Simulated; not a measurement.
# ZrP, PBE: a self-consistent calculation at fixed positions

Program: an electronic-structure code (development build), plane waves with its own PAW datasets. The cell is a known structure type with other elements put in, then strained and with its atoms displaced. It was generated, and needn't be a real material.

## Input

Lengths are in Å, energies in eV and positions fractional. Keys for the starting density, mixing and convergence are left out.

```yaml
crystal:
  lattice:
    - [-0.000152, 2.463919, 2.46453]
    - [2.46434, -0.000292, 2.46467]
    - [2.464532, 2.464251, -0.000484]
  atoms:
    - { symbol: Zr, position: [0.982717, 0.012553, 0.009513] }
    - { symbol: P, position: [0.497339, 0.49309, 0.504521] }
kpoints:
  mp_grid: { grid: [6, 6, 6], shift: [0.0, 0.0, 0.0] }
magnetization:
  spin_polarized: false
scf:
  occupations: { method: fermi_dirac }
  lower_state_search: "off"
hamiltonian:
  pseudopotentials: { kind: paw }
  xc: pbe
basis:
  ecutwfc: 420
```

## Result

- Free energy: -4941.4497 eV per cell, -2470.7248 eV per atom (its zero depends on the PAW datasets)
- Energy extrapolated to zero smearing: -4941.4325 eV per cell
- Valence electrons: 17
- k-points at the start of the run: 112
- Spin: not polarised

Electrons near each atom are the smooth valence density's integral over a sphere (radii in Å: Zr 1.40, P 1.39). The spheres may overlap, only waves up to 11 Å⁻¹ are summed, and the values aren't ionic charges.

| Atom | Electrons |
|---|---|
| Zr 1 | 10.63 |
| P 2 | 5.34 |

Long-wave Fourier components of the smooth valence density, as its integral over the cell times exp(-iG·r), in electrons:

| h k l | d, Å | Re | Im |
|---|---|---|---|
| 0 0 1 | 2.846 | 3.95 | -0.29 |
| 0 1 0 | 2.846 | 3.94 | -0.53 |
| 1 0 0 | 2.846 | 3.92 | 0.59 |
| 1 1 1 | 2.845 | 3.95 | -0.23 |
| 1 1 0 | 2.465 | 5.64 | 0.20 |
| 0 1 1 | 2.465 | 5.59 | -0.61 |
| 1 0 1 | 2.464 | 5.63 | 0.21 |
| 1 0 -1 | 1.743 | 2.25 | 0.37 |
| 0 1 -1 | 1.743 | 2.28 | -0.04 |
| 1 2 1 | 1.743 | 2.26 | -0.23 |
| 1 1 2 | 1.743 | 2.27 | -0.20 |
| 1 -1 0 | 1.743 | 2.24 | 0.41 |
| 2 1 1 | 1.742 | 2.27 | 0.18 |
| 1 1 -1 | 1.486 | 1.59 | 0.15 |

This state isn't known to be the ground state.
